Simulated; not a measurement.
# Bi4MnS6Se, a composed functional: a self-consistent calculation at fixed positions

Program: an electronic-structure code (development build), plane waves with its own PAW datasets. The cell is a crystal's, with a point defect. It was generated, and needn't be a real material.

## Input

Lengths are in Å, energies in eV and positions fractional. Keys for the starting density, mixing and convergence are left out.

```yaml
crystal:
  lattice:
    - [-0.000419, 3.87655, -0.001818]
    - [6.315011, -1.938957, -0.000417]
    - [2.948725, 0.004921, -11.185847]
  atoms:
    - { symbol: Bi, position: [0.127694, 0.234575, 0.073684] }
    - { symbol: Bi, position: [0.893734, 0.76408, 0.927578] }
    - { symbol: Bi, position: [0.296771, 0.625689, 0.342363] }
    - { symbol: Bi, position: [0.668846, 0.349952, 0.655483] }
    - { symbol: Mn, position: [0.014217, 0.015231, 0.493711] }
    - { symbol: S, position: [0.945117, 0.933625, 0.300102] }
    - { symbol: S, position: [0.044399, 0.068133, 0.699525] }
    - { symbol: S, position: [0.245812, 0.521167, 0.860787] }
    - { symbol: S, position: [0.753925, 0.485058, 0.14261] }
    - { symbol: S, position: [0.3344, 0.713486, 0.547241] }
    - { symbol: Se, position: [0.655059, 0.280958, 0.454911] }
    - { symbol: S, position: [0.501619, 0.013676, 0.998654] }
kpoints:
  mp_grid: { grid: [5, 3, 2], shift: [0.5, 0.0, 0.5] }
magnetization:
  spin_polarized: false
scf:
  occupations: { method: fermi_dirac, width: 0.0947 }
  lower_state_search: "off"
hamiltonian:
  pseudopotentials: { kind: paw }
  xc: { exchange: r2scan, correlation: pbe }
total_charge: 2
basis:
  ecutwfc: 500
```

## Result

- Free energy: -64474.5365 eV per cell, -5372.8780 eV per atom (its zero depends on the PAW datasets)
- Energy extrapolated to zero smearing: -64474.3838 eV per cell
- Valence electrons: 125
- k-points at the start of the run: 15
- Spin: not polarised

Electrons near each atom are the smooth valence density's integral over a sphere (radii in Å: Bi 1.40, Mn 1.40, S 1.32, Se 1.40). The spheres may overlap, only waves up to 11 Å⁻¹ are summed, and the values aren't ionic charges.

| Atom | Electrons |
|---|---|
| Bi 1 | 12.60 |
| Bi 2 | 12.58 |
| Bi 3 | 12.57 |
| Bi 4 | 12.69 |
| Mn 5 | 14.13 |
| S 6 | 5.28 |
| S 7 | 5.34 |
| S 8 | 5.25 |
| S 9 | 5.24 |
| S 10 | 5.25 |
| Se 11 | 15.22 |
| S 12 | 5.34 |

Long-wave Fourier components of the smooth valence density, as its integral over the cell times exp(-iG·r), in electrons:

| h k l | d, Å | Re | Im |
|---|---|---|---|
| 0 0 1 | 11.185 | -15.8 | -3.48 |
| 0 1 0 | 6.106 | -0.09 | -12.1 |
| 0 1 1 | 6.047 | -0.57 | 11.9 |
| 0 0 2 | 5.593 | 29.5 | 5.79 |
| 0 1 -1 | 4.863 | -4.89 | 9.31 |
| 0 1 2 | 4.775 | -10.5 | -9.83 |
| 0 0 3 | 3.728 | 3.48 | -7.20 |
| 1 -1 0 | 3.695 | 8.15 | -7.49 |
| 1 0 0 | 3.694 | 12.7 | 4.60 |
| 0 1 -2 | 3.683 | 36.3 | -7.50 |
| 0 1 3 | 3.619 | -35.2 | 5.40 |
| 1 0 1 | 3.592 | -1.00 | -6.49 |
| 1 -1 -1 | 3.591 | -0.51 | 3.92 |
| 1 -1 1 | 3.432 | 19.3 | 6.04 |

This state isn't known to be the ground state.
